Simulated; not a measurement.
# Co2O6Bi2, PBEsol +U: a self-consistent calculation at fixed positions

Program: an electronic-structure code (development build), plane waves with its own PAW datasets. The cell is a known structure type with other elements put in, at an estimated volume. It was generated, and needn't be a real material.

## Input

Lengths are in Å, energies in eV and positions fractional. Keys for the starting density, mixing and convergence are left out.

```yaml
crystal:
  lattice:
    - [3.82903318, 0.0, 0.0]
    - [0.0, 3.82903318, 0.0]
    - [0.0, 0.0, 7.65806636]
  atoms:
    - { symbol: Co, position: [0.0, 0.0, 0.0], spin: 4.0 }
    - { symbol: Co, position: [0.0, 0.0, 0.5], spin: 4.0 }
    - { symbol: O, position: [0.5, 0.0, 0.0] }
    - { symbol: O, position: [0.5, 0.0, 0.5] }
    - { symbol: O, position: [0.0, 0.5, 0.0] }
    - { symbol: O, position: [0.0, 0.5, 0.5] }
    - { symbol: O, position: [0.0, 0.0, 0.25] }
    - { symbol: O, position: [0.0, 0.0, 0.75] }
    - { symbol: Bi, position: [0.5, 0.5, 0.25] }
    - { symbol: Bi, position: [0.5, 0.5, 0.75] }
kpoints:
  mp_grid: { grid: [5, 5, 3], shift: [0.5, 0.5, 0.0] }
magnetization:
  spin_polarized: true
scf:
  occupations: { method: fermi_dirac, width: 0.0285 }
hamiltonian:
  pseudopotentials: { kind: paw }
  xc: pbesol
  hubbard:
    projectors: all-electron-ortho-atomic
    sites: [{ species: Co, l: d, u_eff: 4.39 }]
basis:
  ecutwfc: 420
```

## Result

- Free energy: -38024.9642 eV per cell, -3802.4964 eV per atom (its zero depends on the PAW datasets)
- Energy extrapolated to zero smearing: -38024.9635 eV per cell
- Valence electrons: 100
- k-points at the start of the run: 38 (the crystal's symmetry wasn't imposed)
- Spin: collinear
- Total spin moment of the cell: about 4.0 μB

Electrons near each atom are the smooth valence density's integral over a sphere (radii in Å: Co 1.39, O 0.95, Bi 1.40). The spheres may overlap, only waves up to 11 Å⁻¹ are summed, and the values aren't ionic charges. The spin moments are the program's own, from other spheres that don't overlap.

| Atom | Electrons | Spin moment, μB |
|---|---|---|
| Co 1 | 17.73 | 1.94 |
| Co 2 | 17.73 | 1.94 |
| O 3 | 5.63 | -0.05 |
| O 4 | 5.63 | -0.05 |
| O 5 | 5.63 | -0.05 |
| O 6 | 5.63 | -0.05 |
| O 7 | 5.64 | -0.02 |
| O 8 | 5.64 | -0.02 |
| Bi 9 | 12.42 | 0.01 |
| Bi 10 | 12.42 | 0.01 |

Long-wave Fourier components of the smooth valence density, as the integral over the cell of the density times exp(-iG·r), in electrons:

| h k l | d, Å | Re | Im |
|---|---|---|---|
| 0 0 2 | 3.829 | 18.3 | 0.00 |
| 0 1 0 | 3.829 | 18.3 | 0.00 |
| 1 0 0 | 3.829 | 18.3 | 0.00 |
| 0 1 1 | 3.425 | -0.02 | 0.00 |
| 0 1 -1 | 3.425 | 0.02 | 0.00 |
| 0 1 2 | 2.708 | 29.1 | 0.00 |
| 0 1 -2 | 2.708 | 29.1 | 0.00 |
| 1 0 2 | 2.708 | 29.0 | 0.00 |
| 1 0 -2 | 2.708 | 29.1 | 0.00 |
| 1 1 0 | 2.708 | 29.1 | 0.00 |
| 1 -1 0 | 2.708 | 29.1 | 0.00 |
| 1 1 1 | 2.553 | 0.05 | 0.00 |
| 1 1 -1 | 2.553 | 0.08 | 0.00 |
| 1 -1 1 | 2.553 | -0.05 | 0.00 |

This state isn't known to be the ground state.
